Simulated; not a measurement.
# Tm2Ni2Sb2, r2SCAN: a self-consistent calculation at fixed positions

Program: an electronic-structure code (development build), plane waves with its own PAW datasets. The cell is strained, with displaced atoms. It was generated, and needn't be a real material.

## Input

Lengths are in Å, energies in eV and positions fractional. Keys for the starting density, mixing and convergence are left out.

```yaml
crystal:
  lattice:
    - [-3.164548, 6.32746, 3.164646]
    - [3.162669, -0.001302, 3.165371]
    - [3.161912, 3.162684, -0.000545]
  atoms:
    - { symbol: Tm, position: [0.242696, 0.805129, 0.462305] }
    - { symbol: Tm, position: [0.742203, 0.213544, 0.575504] }
    - { symbol: Ni, position: [0.128065, 0.343467, 0.27677] }
    - { symbol: Ni, position: [0.630195, 0.84344, 0.274417] }
    - { symbol: Sb, position: [0.992258, 0.998215, 0.002316] }
    - { symbol: Sb, position: [0.508373, 0.442513, 0.961243] }
kpoints:
  mp_grid: { grid: [3, 5, 5], shift: [0.5, 0.0, 0.0] }
magnetization:
  spin_polarized: false
scf:
  occupations: { method: fermi_dirac, width: 0.0403 }
  lower_state_search: standard
hamiltonian:
  pseudopotentials: { kind: paw }
  xc: r2scan
basis:
  ecutwfc: 500
```

## Result

- Free energy: -50535.8276 eV per cell, -8422.6379 eV per atom (its zero depends on the PAW datasets)
- Energy extrapolated to zero smearing: -50535.7286 eV per cell
- Valence electrons: 112
- k-points at the start of the run: 38
- Spin: not polarised

Electrons near each atom are the smooth valence density's integral over a sphere (radii in Å: Tm 1.40, Ni 1.38, Sb 1.40). The spheres may overlap, only waves up to 11 Å⁻¹ are summed, and the values aren't ionic charges.

| Atom | Electrons |
|---|---|
| Tm 1 | 21.00 |
| Tm 2 | 21.06 |
| Ni 3 | 17.74 |
| Ni 4 | 17.82 |
| Sb 5 | 13.29 |
| Sb 6 | 13.35 |

Long-wave Fourier components of the smooth valence density, as its integral over the cell times exp(-iG·r), in electrons:

| h k l | d, Å | Re | Im |
|---|---|---|---|
| 1 0 0 | 7.308 | 0.10 | 1.53 |
| 0 1 0 | 3.818 | 10.8 | -4.27 |
| 1 0 1 | 3.815 | -12.2 | -0.73 |
| 0 1 1 | 3.814 | 4.43 | -6.33 |
| 1 -1 0 | 3.654 | -6.84 | 21.7 |
| 2 0 0 | 3.654 | -15.8 | -33.1 |
| 0 0 1 | 3.653 | -16.9 | -23.1 |
| 1 1 1 | 3.652 | -15.8 | 40.2 |
| 1 1 0 | 3.166 | 21.6 | -1.78 |
| 2 0 1 | 3.163 | 21.5 | 7.25 |
| 1 -1 -1 | 3.163 | 20.2 | 3.81 |
| 2 -1 0 | 2.904 | -7.87 | 3.58 |
| 1 0 -1 | 2.904 | 10.8 | 5.15 |
| 2 1 1 | 2.903 | -1.14 | -3.08 |

This state isn't known to be the ground state.
